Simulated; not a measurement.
# Na6O5Pb, a composed functional: a self-consistent calculation at fixed positions

Program: an electronic-structure code (development build), plane waves with its own PAW datasets. The cell matches entry 1528145 of the Crystallography Open Database, at 0.978 times its volume per atom.

## Input

Lengths are in Å, energies in eV and positions fractional. Keys for the starting density, mixing and convergence are left out.

```yaml
crystal:
  lattice:
    - [0.0, 0.0, 5.503731]
    - [3.82482, -3.82482, 2.751866]
    - [3.82482, 3.82482, -2.751866]
  atoms:
    - { symbol: Na, position: [0.283, 0.0, 0.586] }
    - { symbol: Na, position: [0.283, 0.414, 0.0] }
    - { symbol: Na, position: [0.697, 0.0, 0.414] }
    - { symbol: Na, position: [0.697, 0.586, 0.0] }
    - { symbol: O, position: [0.0, 0.272, 0.272] }
    - { symbol: O, position: [0.272, 0.728, 0.272] }
    - { symbol: O, position: [0.0, 0.728, 0.728] }
    - { symbol: O, position: [0.728, 0.272, 0.728] }
    - { symbol: O, position: [0.45, 0.0, 0.0] }
    - { symbol: Na, position: [0.75, 0.5, 0.5] }
    - { symbol: Na, position: [0.25, 0.5, 0.5] }
    - { symbol: Pb, position: [0.06, 0.0, 0.0] }
kpoints:
  mp_grid: { grid: [4, 4, 4], shift: [0.0, 0.5, 0.5] }
magnetization:
  spin_polarized: false
scf:
  occupations: { method: fermi_dirac, width: 0.0475 }
  lower_state_search: "off"
hamiltonian:
  pseudopotentials: { kind: paw }
  xc: { exchange: r2scan, correlation: pbesol }
basis:
  ecutwfc: 500
```

## Result

- Free energy: -23731.5650 eV per cell, -1977.6304 eV per atom (its zero depends on the PAW datasets)
- Energy extrapolated to zero smearing: -23731.5650 eV per cell
- Valence electrons: 98
- k-points at the start of the run: 11
- Spin: not polarised

Electrons near each atom are the smooth valence density's integral over a sphere (radii in Å: Na 1.40, O 0.95, Pb 1.40). The spheres may overlap, only waves up to 11 Å⁻¹ are summed, and the values aren't ionic charges.

| Atom | Electrons |
|---|---|
| Na 1 | 8.50 |
| Na 2 | 8.50 |
| Na 3 | 8.50 |
| Na 4 | 8.50 |
| O 5 | 5.71 |
| O 6 | 5.71 |
| O 7 | 5.71 |
| O 8 | 5.71 |
| O 9 | 5.69 |
| Na 10 | 8.65 |
| Na 11 | 8.65 |
| Pb 12 | 12.28 |

Long-wave Fourier components of the smooth valence density, as the integral over the cell of the density times exp(-iG·r), in electrons:

| h k l | d, Å | Re | Im |
|---|---|---|---|
| 1 0 0 | 4.468 | 5.51 | -5.91 |
| 1 1 0 | 4.468 | 5.51 | -5.91 |
| 1 0 -1 | 4.468 | 5.51 | -5.91 |
| 1 1 -1 | 4.468 | 5.51 | -5.91 |
| 0 1 1 | 3.825 | 4.40 | 0.00 |
| 0 1 -1 | 3.825 | 4.40 | 0.00 |
| 1 1 1 | 2.905 | -1.67 | -3.68 |
| 1 0 1 | 2.905 | -1.67 | -3.68 |
| 1 0 -2 | 2.905 | -1.67 | -3.68 |
| 1 2 0 | 2.905 | -1.67 | -3.68 |
| 1 2 -1 | 2.905 | -1.67 | -3.68 |
| 1 -1 0 | 2.905 | -1.67 | -3.68 |
| 1 -1 -1 | 2.905 | -1.67 | -3.68 |
| 1 1 -2 | 2.905 | -1.67 | -3.68 |

This state isn't known to be the ground state.
